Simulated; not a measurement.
# Si2Y, PBE: a self-consistent calculation at fixed positions

Program: an electronic-structure code (development build), plane waves with its own PAW datasets. The cell is a known structure type with other elements put in, then strained and with its atoms displaced. It was generated, and needn't be a real material.

## Input

Lengths are in Å, energies in eV and positions fractional. Keys for the starting density, mixing and convergence are left out.

```yaml
crystal:
  lattice:
    - [4.050474, -0.097761, -0.057984]
    - [-2.109901, 3.690867, 0.037121]
    - [-0.056527, 0.00915, 4.083852]
  atoms:
    - { symbol: Si, position: [0.323221, 0.665719, 0.493328] }
    - { symbol: Si, position: [0.653933, 0.343174, 0.521539] }
    - { symbol: "Y", position: [0.988428, 0.002251, 0.015132] }
kpoints:
  mp_grid: { grid: [5, 5, 5], shift: [0.5, 0.0, 0.5] }
magnetization:
  spin_polarized: false
scf:
  occupations: { method: gaussian, width: 0.0183 }
  lower_state_search: "off"
hamiltonian:
  pseudopotentials: { kind: paw }
  xc: pbe
basis:
  ecutwfc: 420
```

## Result

- Free energy: -5121.7717 eV per cell, -1707.2572 eV per atom (its zero depends on the PAW datasets)
- Energy extrapolated to zero smearing: -5121.7714 eV per cell
- Valence electrons: 19
- k-points at the start of the run: 63
- Spin: not polarised

Electrons near each atom are the smooth valence density's integral over a sphere (radii in Å: Si 1.40, Y 1.40). The spheres may overlap, only waves up to 11 Å⁻¹ are summed, and the values aren't ionic charges.

| Atom | Electrons |
|---|---|
| Si 1 | 3.53 |
| Si 2 | 3.52 |
| Y 3 | 8.88 |

Long-wave Fourier components of the smooth valence density, as its integral over the cell times exp(-iG·r), in electrons:

| h k l | d, Å | Re | Im |
|---|---|---|---|
| 0 0 1 | 4.083 | 2.97 | -0.48 |
| 0 1 0 | 3.639 | 4.58 | -0.04 |
| 1 -1 0 | 3.609 | 4.78 | 0.39 |
| 1 0 0 | 3.467 | 4.51 | 0.33 |
| 1 -1 -1 | 2.741 | 5.15 | 0.93 |
| 0 1 1 | 2.721 | 5.53 | -0.58 |
| 0 1 -1 | 2.712 | 5.24 | 0.38 |
| 1 0 -1 | 2.672 | 5.25 | 0.85 |
| 1 -1 1 | 2.669 | 5.23 | 0.00 |
| 1 0 1 | 2.614 | 4.87 | -0.08 |
| 1 -2 0 | 2.125 | 3.48 | 0.36 |
| 0 0 2 | 2.041 | 2.95 | -0.55 |
| 1 1 0 | 2.038 | 3.03 | 0.18 |
| 2 -1 0 | 2.023 | 2.91 | 0.47 |

This state isn't known to be the ground state.
